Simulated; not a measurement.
# B2Co2Sm, r2SCAN: a self-consistent calculation at fixed positions

Program: an electronic-structure code (development build), plane waves with its own PAW datasets. The cell is disordered. It was generated, and needn't be a real material.

## Input

Lengths are in Å, energies in eV and positions fractional. Keys for the starting density, mixing and convergence are left out.

```yaml
crystal:
  lattice:
    - [3.742893, 0.694695, 0.103153]
    - [0.335078, 4.153786, -0.04991]
    - [-0.039577, -0.252942, 4.801319]
  atoms:
    - { symbol: B, position: [0.191196, 0.072461, 0.987721] }
    - { symbol: B, position: [0.39077, 0.574938, 0.753743] }
    - { symbol: Co, position: [0.993107, 0.655768, 0.082865] }
    - { symbol: Co, position: [0.587972, 0.321867, 0.125756] }
    - { symbol: Sm, position: [0.755473, 0.975894, 0.602266] }
kpoints:
  mp_grid: { grid: [5, 5, 4], shift: [0.5, 0.0, 0.0] }
magnetization:
  spin_polarized: false
scf:
  occupations: { method: methfessel_paxton, width: 0.0103 }
  lower_state_search: standard
hamiltonian:
  pseudopotentials: { kind: paw }
  xc: r2scan
basis:
  ecutwfc: 500
```

## Result

- Free energy: -18826.2234 eV per cell, -3765.2447 eV per atom (its zero depends on the PAW datasets)
- Energy extrapolated to zero smearing: -18826.2234 eV per cell
- Valence electrons: 56
- k-points at the start of the run: 51
- Spin: not polarised

Electrons near each atom are the smooth valence density's integral over a sphere (radii in Å: B 1.15, Co 1.39, Sm 1.40). The spheres may overlap, only waves up to 11 Å⁻¹ are summed, and the values aren't ionic charges.

| Atom | Electrons |
|---|---|
| B 1 | 2.61 |
| B 2 | 2.58 |
| Co 3 | 16.87 |
| Co 4 | 16.87 |
| Sm 5 | 13.86 |

Long-wave Fourier components of the smooth valence density, as its integral over the cell times exp(-iG·r), in electrons:

| h k l | d, Å | Re | Im |
|---|---|---|---|
| 0 0 1 | 4.796 | 16.1 | -8.39 |
| 0 1 0 | 4.014 | -3.32 | 0.70 |
| 1 0 0 | 3.675 | 1.63 | 15.4 |
| 0 1 -1 | 3.190 | -11.8 | -12.5 |
| 1 1 0 | 3.152 | 3.55 | 25.3 |
| 0 1 1 | 2.977 | -19.7 | 10.8 |
| 1 0 1 | 2.957 | 4.28 | -2.42 |
| 1 0 -1 | 2.880 | 2.84 | -3.31 |
| 1 1 -1 | 2.673 | -2.97 | 8.72 |
| 1 1 1 | 2.597 | 6.05 | 2.67 |
| 1 -1 0 | 2.414 | -4.75 | -13.6 |
| 0 0 2 | 2.398 | 7.37 | -26.7 |
| 1 -1 1 | 2.210 | -21.5 | -15.8 |
| 0 1 -2 | 2.125 | 0.60 | 0.07 |

This state isn't known to be the ground state.
